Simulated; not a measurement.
# Cu2La2Se2H2, r2SCAN: a self-consistent calculation at fixed positions

Program: an electronic-structure code (development build), plane waves with its own PAW datasets. The cell is a known structure type with other elements put in, then strained and with its atoms displaced. It was generated, and needn't be a real material.

## Input

Lengths are in Å, energies in eV and positions fractional. Keys for the starting density, mixing and convergence are left out.

```yaml
crystal:
  lattice:
    - [4.071544, -0.014048, -0.023728]
    - [-0.014048, 4.034309, 0.006886]
    - [-0.051326, 0.014895, 8.732805]
  atoms:
    - { symbol: Cu, position: [0.272073, 0.717468, 0.507451] }
    - { symbol: Cu, position: [0.757665, 0.315788, 0.504213] }
    - { symbol: La, position: [0.248539, 0.220848, 0.137888] }
    - { symbol: La, position: [0.794576, 0.744077, 0.846892] }
    - { symbol: Se, position: [0.223442, 0.209217, 0.679471] }
    - { symbol: Se, position: [0.80748, 0.736439, 0.33341] }
    - { symbol: H, position: [0.269968, 0.773988, 0.99365] }
    - { symbol: H, position: [0.703891, 0.321046, 0.980518] }
kpoints:
  mp_grid: { grid: [5, 5, 2], shift: [0.5, 0.0, 0.0] }
magnetization:
  spin_polarized: false
scf:
  occupations: { method: fermi_dirac, width: 0.0643 }
  lower_state_search: "off"
hamiltonian:
  pseudopotentials: { kind: paw }
  xc: r2scan
basis:
  ecutwfc: 500
```

## Result

- Free energy: -36785.5293 eV per cell, -4598.1912 eV per atom (its zero depends on the PAW datasets)
- Energy extrapolated to zero smearing: -36785.4871 eV per cell
- Valence electrons: 94
- k-points at the start of the run: 26
- Spin: not polarised

Electrons near each atom are the smooth valence density's integral over a sphere (radii in Å: Cu 1.40, La 1.40, Se 1.40, H 0.66). The spheres may overlap, only waves up to 11 Å⁻¹ are summed, and the values aren't ionic charges.

| Atom | Electrons |
|---|---|
| Cu 1 | 18.57 |
| Cu 2 | 18.63 |
| La 3 | 8.20 |
| La 4 | 8.27 |
| Se 5 | 15.21 |
| Se 6 | 15.20 |
| H 7 | 0.70 |
| H 8 | 0.71 |

Long-wave Fourier components of the smooth valence density, as its integral over the cell times exp(-iG·r), in electrons:

| h k l | d, Å | Re | Im |
|---|---|---|---|
| 0 0 1 | 8.732 | -37.1 | 2.63 |
| 0 0 2 | 4.366 | 16.7 | -1.25 |
| 1 0 0 | 4.071 | 6.60 | -0.73 |
| 0 1 0 | 4.034 | -7.08 | 1.66 |
| 1 0 -1 | 3.707 | -13.9 | -0.40 |
| 1 0 1 | 3.674 | 11.7 | -2.08 |
| 0 1 1 | 3.667 | 21.6 | 0.19 |
| 0 1 -1 | 3.658 | -3.57 | -4.72 |
| 1 0 -2 | 2.995 | 20.1 | -1.85 |
| 0 1 2 | 2.968 | -34.4 | -1.72 |
| 1 0 2 | 2.960 | -30.1 | 4.10 |
| 0 1 -2 | 2.958 | 13.7 | 4.69 |
| 0 0 3 | 2.911 | -13.0 | -0.11 |
| 1 -1 0 | 2.876 | -0.83 | -8.21 |

This state isn't known to be the ground state.
